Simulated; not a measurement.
# Hg4Pd2V2, PBEsol with spin-orbit coupling: a self-consistent calculation at fixed positions

Program: an electronic-structure code (development build), plane waves with its own PAW datasets. The cell is a known structure type with other elements put in, then strained and with its atoms displaced. It was generated, and needn't be a real material.

## Input

Lengths are in Å, energies in eV and positions fractional. Keys for the starting density, mixing and convergence are left out.

```yaml
crystal:
  lattice:
    - [1.656561, 2.841185, -0.020196]
    - [-1.639897, 2.831564, 0.002139]
    - [-0.104296, -0.04868, 15.989852]
  atoms:
    - { symbol: Hg, position: [0.006634, 0.999964, 0.158296] }
    - { symbol: Hg, position: [0.001202, 0.995493, 0.651428] }
    - { symbol: Hg, position: [0.000628, 0.004061, 0.345377] }
    - { symbol: Hg, position: [0.006721, 0.002759, 0.846303] }
    - { symbol: Pd, position: [0.990597, 0.010363, 0.499226] }
    - { symbol: Pd, position: [0.992117, 0.009164, 0.000809] }
    - { symbol: V, position: [0.332735, 0.317808, 0.249891] }
    - { symbol: V, position: [0.667495, 0.656942, 0.7476] }
kpoints:
  mp_grid: { grid: [6, 6, 2], shift: [0.0, 0.0, 0.5] }
magnetization:
  noncollinear: true
  spin_orbit: true
scf:
  occupations: { method: fermi_dirac }
hamiltonian:
  pseudopotentials: { kind: paw_fr }
  xc: pbesol
basis:
  ecutwfc: 420
```

## Result

- Free energy: -74410.9525 eV per cell, -9301.3691 eV per atom (its zero depends on the PAW datasets)
- Energy extrapolated to zero smearing: -74410.8216 eV per cell
- Valence electrons: 142
- k-points at the start of the run: 36
- Spin: spinor wavefunctions, with every site's spin moment under 0.01 μB

Electrons near each atom are the smooth valence density's integral over a sphere (radii in Å: Hg 1.40, Pd 1.40, V 1.40). The spheres may overlap, only waves up to 11 Å⁻¹ are summed, and the values aren't ionic charges.

| Atom | Electrons |
|---|---|
| Hg 1 | 19.04 |
| Hg 2 | 19.01 |
| Hg 3 | 19.02 |
| Hg 4 | 18.96 |
| Pd 5 | 17.22 |
| Pd 6 | 17.16 |
| V 7 | 12.95 |
| V 8 | 12.75 |

Long-wave Fourier components of the smooth valence density, as its integral over the cell times exp(-iG·r), in electrons:

| h k l | d, Å | Re | Im |
|---|---|---|---|
| 0 0 1 | 15.989 | -0.79 | -0.72 |
| 0 0 2 | 7.994 | -17.3 | -0.23 |
| 0 0 3 | 5.330 | 0.07 | 1.98 |
| 0 0 4 | 3.997 | 3.50 | 0.93 |
| 0 0 5 | 3.198 | 1.78 | -1.14 |
| 1 0 0 | 2.857 | 61.9 | 0.06 |
| 0 1 0 | 2.843 | 61.9 | -2.18 |
| 1 1 0 | 2.836 | 61.2 | -2.11 |
| 1 0 -1 | 2.820 | 13.4 | -0.28 |
| 1 0 1 | 2.805 | -14.0 | -1.09 |
| 0 1 1 | 2.803 | -14.4 | -1.68 |
| 1 1 -1 | 2.796 | -13.4 | -1.16 |
| 0 1 -1 | 2.795 | 13.8 | 1.35 |
| 1 1 1 | 2.790 | 12.8 | 0.12 |

A later search on this cell and these settings reached a lower state, so the state above isn't the ground state.
